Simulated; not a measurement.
# Tl3Pd3Gd3, PBE: a self-consistent calculation at fixed positions

Program: an electronic-structure code (development build), plane waves with its own PAW datasets. The cell is strained, with displaced atoms. It was generated, and needn't be a real material.

## Input

Lengths are in Å, energies in eV and positions fractional. Keys for the starting density, mixing and convergence are left out.

```yaml
crystal:
  lattice:
    - [3.902596, 6.890941, 0.012844]
    - [-4.089045, 6.998587, 0.038303]
    - [-0.01248, 0.014476, 3.786465]
  atoms:
    - { symbol: Tl, position: [0.234791, 0.758189, 0.004529] }
    - { symbol: Tl, position: [0.747341, 0.032965, 0.108094] }
    - { symbol: Tl, position: [0.04074, 0.224195, 0.093809] }
    - { symbol: Pd, position: [3.0e-05, 0.983951, 0.475144], spin: 1.0 }
    - { symbol: Pd, position: [0.304802, 0.363701, 0.962709], spin: -1.0 }
    - { symbol: Pd, position: [0.646301, 0.7109, 0.943945], spin: 1.0 }
    - { symbol: Gd, position: [0.608889, 0.416418, 0.465754], spin: -7.0 }
    - { symbol: Gd, position: [0.430105, 0.98399, 0.496592], spin: 7.0 }
    - { symbol: Gd, position: [0.002761, 0.603488, 0.45211], spin: -7.0 }
kpoints:
  mp_grid: { grid: [3, 3, 5], shift: [0.5, 0.0, 0.0] }
magnetization:
  spin_polarized: true
scf:
  occupations: { method: fermi_dirac }
hamiltonian:
  pseudopotentials: { kind: paw }
  xc: pbe
basis:
  ecutwfc: 420
```

## Result

- Free energy: -83251.0016 eV per cell, -9250.1113 eV per atom (its zero depends on the PAW datasets)
- Energy extrapolated to zero smearing: -83250.8668 eV per cell
- Valence electrons: 147
- k-points at the start of the run: 23
- Spin: collinear
- Total spin moment of the cell: about -7.3 μB

Electrons near each atom are the smooth valence density's integral over a sphere (radii in Å: Tl 1.40, Pd 1.40, Gd 1.40). The spheres may overlap, only waves up to 11 Å⁻¹ are summed, and the values aren't ionic charges. The spin moments are the program's own, from other spheres that don't overlap.

| Atom | Electrons | Spin moment, μB |
|---|---|---|
| Tl 1 | 11.48 | 0.00 |
| Tl 2 | 11.61 | 0.00 |
| Tl 3 | 11.44 | 0.00 |
| Pd 4 | 17.71 | -0.02 |
| Pd 5 | 17.25 | 0.00 |
| Pd 6 | 17.32 | 0.01 |
| Gd 7 | 15.65 | -6.94 |
| Gd 8 | 15.78 | 6.86 |
| Gd 9 | 15.72 | -6.93 |

Long-wave Fourier components of the smooth valence density, as its integral over the cell times exp(-iG·r), in electrons:

| h k l | d, Å | Re | Im |
|---|---|---|---|
| 0 1 0 | 7.007 | 4.59 | 6.27 |
| 1 1 0 | 6.943 | 0.05 | 2.66 |
| 1 0 0 | 6.846 | 2.01 | -2.26 |
| 1 2 0 | 4.052 | 15.9 | -13.9 |
| 1 -1 0 | 3.995 | 14.8 | 1.07 |
| 2 1 0 | 3.959 | 19.8 | 15.9 |
| 0 0 1 | 3.786 | -1.22 | -11.2 |
| 0 2 0 | 3.503 | 11.6 | 5.64 |
| 2 2 0 | 3.471 | 15.0 | 4.65 |
| 2 0 0 | 3.423 | 11.9 | -12.7 |
| 0 1 1 | 3.344 | -15.2 | -6.95 |
| 1 1 1 | 3.334 | -7.22 | -5.51 |
| 0 1 -1 | 3.318 | -3.21 | 4.79 |
| 1 0 -1 | 3.316 | -13.2 | 3.52 |

This state isn't known to be the ground state.
